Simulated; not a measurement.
# HC4N6, r2SCAN: a self-consistent calculation at fixed positions

Program: an electronic-structure code (development build), plane waves with its own PAW datasets. The cell is a known structure type with other elements put in, at an estimated volume. It was generated, and needn't be a real material.

## Input

Lengths are in Å, energies in eV and positions fractional. Keys for the starting density, mixing and convergence are left out.

```yaml
crystal:
  lattice:
    - [4.493885, 0.0, 0.0]
    - [-1.533751, 4.967021, 0.0]
    - [-1.918171, -2.118763, 5.044395]
  atoms:
    - { symbol: H, position: [0.0, 0.0, 0.0] }
    - { symbol: C, position: [0.211, 0.131, 0.8091] }
    - { symbol: C, position: [0.789, 0.869, 0.1909] }
    - { symbol: "N", position: [0.3881, 0.0127, 0.7443] }
    - { symbol: "N", position: [0.6119, 0.9873, 0.2557] }
    - { symbol: C, position: [0.192, 0.324, 0.7372] }
    - { symbol: C, position: [0.808, 0.676, 0.2628] }
    - { symbol: "N", position: [0.3306, 0.4104, 0.617] }
    - { symbol: "N", position: [0.6694, 0.5896, 0.383] }
    - { symbol: "N", position: [0.028, 0.4587, 0.7829] }
    - { symbol: "N", position: [0.972, 0.5413, 0.2171] }
kpoints:
  mp_grid: { grid: [5, 4, 4], shift: [0.5, 0.0, 0.0] }
magnetization:
  spin_polarized: false
scf:
  occupations: { method: fermi_dirac, width: 0.019 }
  lower_state_search: "off"
hamiltonian:
  pseudopotentials: { kind: paw }
  xc: r2scan
basis:
  ecutwfc: 500
```

## Result

- Free energy: -3303.6287 eV per cell, -300.3299 eV per atom (its zero depends on the PAW datasets)
- Energy extrapolated to zero smearing: -3303.6239 eV per cell
- Valence electrons: 47
- k-points at the start of the run: 42
- Spin: not polarised

Electrons near each atom are the smooth valence density's integral over a sphere (radii in Å: H 0.66, C 1.06, N 1.02). The spheres may overlap, only waves up to 11 Å⁻¹ are summed, and the values aren't ionic charges.

| Atom | Electrons |
|---|---|
| H 1 | 0.44 |
| C 2 | 5.22 |
| C 3 | 5.22 |
| N 4 | 5.01 |
| N 5 | 5.01 |
| C 6 | 6.63 |
| C 7 | 6.63 |
| N 8 | 5.18 |
| N 9 | 5.18 |
| N 10 | 5.08 |
| N 11 | 5.08 |

Long-wave Fourier components of the smooth valence density, as its integral over the cell times exp(-iG·r), in electrons:

| h k l | d, Å | Re | Im |
|---|---|---|---|
| 0 0 1 | 5.044 | -2.42 | 0.00 |
| 0 1 0 | 4.580 | -4.72 | 0.00 |
| 0 1 -1 | 4.325 | -9.05 | 0.00 |
| 1 0 -1 | 4.035 | -15.5 | 0.00 |
| 1 0 0 | 3.860 | 1.87 | 0.00 |
| 1 -1 0 | 3.837 | 3.46 | 0.00 |
| 1 -1 -1 | 3.231 | -2.30 | 0.00 |
| 1 -1 1 | 2.902 | -4.98 | 0.00 |
| 0 1 1 | 2.881 | 15.4 | 0.00 |
| 1 1 -1 | 2.858 | -3.89 | 0.00 |
| 1 0 -2 | 2.728 | 0.11 | 0.00 |
| 0 1 -2 | 2.694 | 0.09 | 0.00 |
| 1 0 1 | 2.570 | 19.2 | 0.00 |
| 0 0 2 | 2.522 | -16.3 | 0.00 |

This state isn't known to be the ground state.
